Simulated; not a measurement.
# K3AlF6, a composed functional: a self-consistent calculation at fixed positions

Program: an electronic-structure code (development build), plane waves with its own PAW datasets. The cell is a known structure type with other elements put in, at an estimated volume. It was generated, and needn't be a real material.

## Input

Lengths are in Å, energies in eV and positions fractional. Keys for the starting density, mixing and convergence are left out.

```yaml
crystal:
  lattice:
    - [0.0, 4.504335, 4.504335]
    - [4.504335, 0.0, 4.504335]
    - [4.504335, 4.504335, 0.0]
  atoms:
    - { symbol: K, position: [0.25, 0.25, 0.25] }
    - { symbol: K, position: [0.75, 0.75, 0.75] }
    - { symbol: K, position: [0.0, 0.0, 0.0] }
    - { symbol: Al, position: [0.5, 0.5, 0.5] }
    - { symbol: F, position: [0.3076, 0.6924, 0.3076] }
    - { symbol: F, position: [0.3076, 0.6924, 0.6924] }
    - { symbol: F, position: [0.6924, 0.3076, 0.6924] }
    - { symbol: F, position: [0.6924, 0.3076, 0.3076] }
    - { symbol: F, position: [0.3076, 0.3076, 0.6924] }
    - { symbol: F, position: [0.6924, 0.6924, 0.3076] }
kpoints:
  mp_grid: { grid: [4, 4, 4], shift: [0.0, 0.0, 0.0] }
magnetization:
  spin_polarized: false
scf:
  occupations: { method: fermi_dirac }
  lower_state_search: "off"
hamiltonian:
  pseudopotentials: { kind: paw }
  xc: { exchange: r2scan, correlation: pbe }
basis:
  ecutwfc: 500
```

## Result

- Free energy: -10042.3658 eV per cell, -1004.2366 eV per atom (its zero depends on the PAW datasets)
- Energy extrapolated to zero smearing: -10042.3658 eV per cell
- Valence electrons: 72
- k-points at the start of the run: 8
- Spin: not polarised

Electrons near each atom are the smooth valence density's integral over a sphere (radii in Å: K 1.40, Al 1.40, F 0.96). The spheres may overlap, only waves up to 11 Å⁻¹ are summed, and the values aren't ionic charges.

| Atom | Electrons |
|---|---|
| K 1 | 7.78 |
| K 2 | 7.78 |
| K 3 | 7.82 |
| Al 4 | 6.21 |
| F 5 | 6.83 |
| F 6 | 6.83 |
| F 7 | 6.83 |
| F 8 | 6.83 |
| F 9 | 6.83 |
| F 10 | 6.83 |

Long-wave Fourier components of the smooth valence density, as its integral over the cell times exp(-iG·r), in electrons:

| h k l | d, Å | Re | Im |
|---|---|---|---|
| 0 0 1 | 5.201 | -8.57 | 0.00 |
| 0 1 0 | 5.201 | -8.57 | 0.00 |
| 1 0 0 | 5.201 | -8.57 | 0.00 |
| 1 1 1 | 5.201 | -8.57 | 0.00 |
| 0 1 1 | 4.504 | 10.8 | 0.00 |
| 1 0 1 | 4.504 | 10.8 | 0.00 |
| 1 1 0 | 4.504 | 10.8 | 0.00 |
| 0 1 -1 | 3.185 | 10.7 | 0.00 |
| 1 0 -1 | 3.185 | 10.7 | 0.00 |
| 1 1 2 | 3.185 | 10.7 | 0.00 |
| 1 2 1 | 3.185 | 10.7 | 0.00 |
| 1 -1 0 | 3.185 | 10.7 | 0.00 |
| 2 1 1 | 3.185 | 10.7 | 0.00 |
| 0 1 2 | 2.716 | 6.26 | 0.00 |

This state isn't known to be the ground state.
